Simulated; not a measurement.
# SnZr2Sb3, PBEsol: a self-consistent calculation at fixed positions

Program: an electronic-structure code (development build), plane waves with its own PAW datasets. The cell is a known structure type with other elements put in, at an estimated volume, with no exact symmetry. It was generated, and needn't be a real material.

## Input

Lengths are in Å, energies in eV and positions fractional. Keys for the starting density, mixing and convergence are left out.

```yaml
crystal:
  lattice:
    - [4.18166976, -0.05269226, 0.13683024]
    - [-0.05269226, 4.13894917, -0.15554925]
    - [0.3020064, -0.34332269, 8.84559133]
  atoms:
    - { symbol: Sn, position: [0.005912, 0.020285, 0.006363] }
    - { symbol: Zr, position: [0.009716, 0.498298, 0.726839] }
    - { symbol: Zr, position: [0.51728, 0.018025, 0.263606] }
    - { symbol: Sb, position: [0.487782, 0.500306, 0.992712] }
    - { symbol: Sb, position: [0.957801, 0.521052, 0.394242] }
    - { symbol: Sb, position: [0.484475, 0.997652, 0.613996] }
kpoints:
  mp_grid: { grid: [4, 4, 2], shift: [0.5, 0.0, 0.0] }
magnetization:
  spin_polarized: false
scf:
  occupations: { method: fermi_dirac, width: 0.0561 }
  lower_state_search: "off"
hamiltonian:
  pseudopotentials: { kind: paw }
  xc: pbesol
basis:
  ecutwfc: 420
```

## Result

- Free energy: -33434.0966 eV per cell, -5572.3494 eV per atom (its zero depends on the PAW datasets)
- Energy extrapolated to zero smearing: -33434.0830 eV per cell
- Valence electrons: 83
- k-points at the start of the run: 16
- Spin: not polarised

Electrons near each atom are the smooth valence density's integral over a sphere (radii in Å: Sn 1.40, Zr 1.40, Sb 1.40). The spheres may overlap, only waves up to 11 Å⁻¹ are summed, and the values aren't ionic charges.

| Atom | Electrons |
|---|---|
| Sn 1 | 12.37 |
| Zr 2 | 9.92 |
| Zr 3 | 9.90 |
| Sb 4 | 13.22 |
| Sb 5 | 13.13 |
| Sb 6 | 13.14 |

Long-wave Fourier components of the smooth valence density, as its integral over the cell times exp(-iG·r), in electrons:

| h k l | d, Å | Re | Im |
|---|---|---|---|
| 0 0 1 | 8.812 | 2.83 | 0.59 |
| 0 0 2 | 4.406 | 10.0 | -1.00 |
| 1 0 0 | 4.174 | -1.08 | 1.02 |
| 0 1 0 | 4.129 | -0.83 | -0.61 |
| 1 0 1 | 3.871 | 2.40 | -1.84 |
| 0 1 -1 | 3.852 | -0.07 | -0.08 |
| 1 0 -1 | 3.680 | -4.89 | -3.01 |
| 0 1 1 | 3.636 | -0.18 | -4.22 |
| 1 0 2 | 3.134 | -3.15 | 12.5 |
| 0 1 -2 | 3.132 | -0.82 | 16.7 |
| 1 -1 0 | 2.967 | -11.6 | -2.28 |
| 0 0 3 | 2.938 | 28.6 | -0.07 |
| 1 0 -2 | 2.936 | 3.48 | -13.6 |
| 0 1 2 | 2.906 | -2.74 | -15.8 |

This state isn't known to be the ground state.
